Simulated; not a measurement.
# Si2Al2Sr3, HSE06: a self-consistent calculation at fixed positions

Program: an electronic-structure code (development build), plane waves with its own PAW datasets. The cell is strained, with displaced atoms. It was generated, and needn't be a real material.

## Input

Lengths are in Å, energies in eV and positions fractional. Keys for the starting density, mixing and convergence are left out.

```yaml
crystal:
  lattice:
    - [0.00526, 0.029788, 4.687301]
    - [4.037, -0.046596, 0.004437]
    - [1.90716, 9.451425, -2.282809]
  atoms:
    - { symbol: Si, position: [0.325924, 0.651115, 0.710527] }
    - { symbol: Si, position: [0.640372, 0.360601, 0.276219] }
    - { symbol: Al, position: [0.449564, 0.068139, 0.864596] }
    - { symbol: Al, position: [0.566975, 0.957314, 0.133456] }
    - { symbol: Sr, position: [0.007021, 0.525914, 0.012713] }
    - { symbol: Sr, position: [0.17863, 0.821487, 0.358644] }
    - { symbol: Sr, position: [0.838141, 0.184808, 0.640058] }
kpoints:
  mp_grid: { grid: [3, 3, 1], shift: [0, 0, 0] }
magnetization:
  spin_polarized: false
scf:
  occupations: { method: fermi_dirac }
hamiltonian:
  pseudopotentials: { kind: paw }
  xc: hse06
basis:
  ecutwfc: 420
```

## Result

The hybrid ran on the mesh above. Its free energy and density were then corrected to a 4×5×2 mesh, by adding the change that a PBE run showed between the two meshes.

- Free energy: -12991.1879 eV per cell, -1855.8840 eV per atom (its zero depends on the PAW datasets)
- Valence electrons: 44
- k-points at the start of the run: 5
- Spin: not polarised

Electrons near each atom are the smooth valence density's integral over a sphere (radii in Å: Si 1.40, Al 1.40, Sr 1.40). The spheres may overlap, only waves up to 11 Å⁻¹ are summed, and the values aren't ionic charges.

| Atom | Electrons |
|---|---|
| Si 1 | 3.33 |
| Si 2 | 3.39 |
| Al 3 | 2.19 |
| Al 4 | 2.31 |
| Sr 5 | 8.07 |
| Sr 6 | 8.08 |
| Sr 7 | 8.08 |

Long-wave Fourier components of the smooth valence density, as its integral over the cell times exp(-iG·r), in electrons:

| h k l | d, Å | Re | Im |
|---|---|---|---|
| 0 0 1 | 9.487 | -0.42 | -0.80 |
| 0 0 2 | 4.744 | -0.97 | -1.56 |
| 1 0 0 | 4.564 | 7.78 | -0.79 |
| 1 0 -1 | 4.537 | 5.69 | -0.13 |
| 0 1 0 | 3.966 | -1.14 | 0.79 |
| 0 1 1 | 3.929 | -1.06 | 1.19 |
| 1 0 1 | 3.789 | -2.90 | 0.40 |
| 1 0 -2 | 3.743 | -2.64 | 1.44 |
| 0 1 -1 | 3.438 | -12.0 | 0.41 |
| 0 1 2 | 3.367 | -12.0 | 1.87 |
| 0 0 3 | 3.162 | 14.1 | -0.90 |
| 1 1 0 | 3.062 | 6.06 | 0.60 |
| 1 -1 -1 | 3.055 | 6.03 | -1.05 |
| 1 0 2 | 2.968 | 12.2 | -1.17 |

This state isn't known to be the ground state.
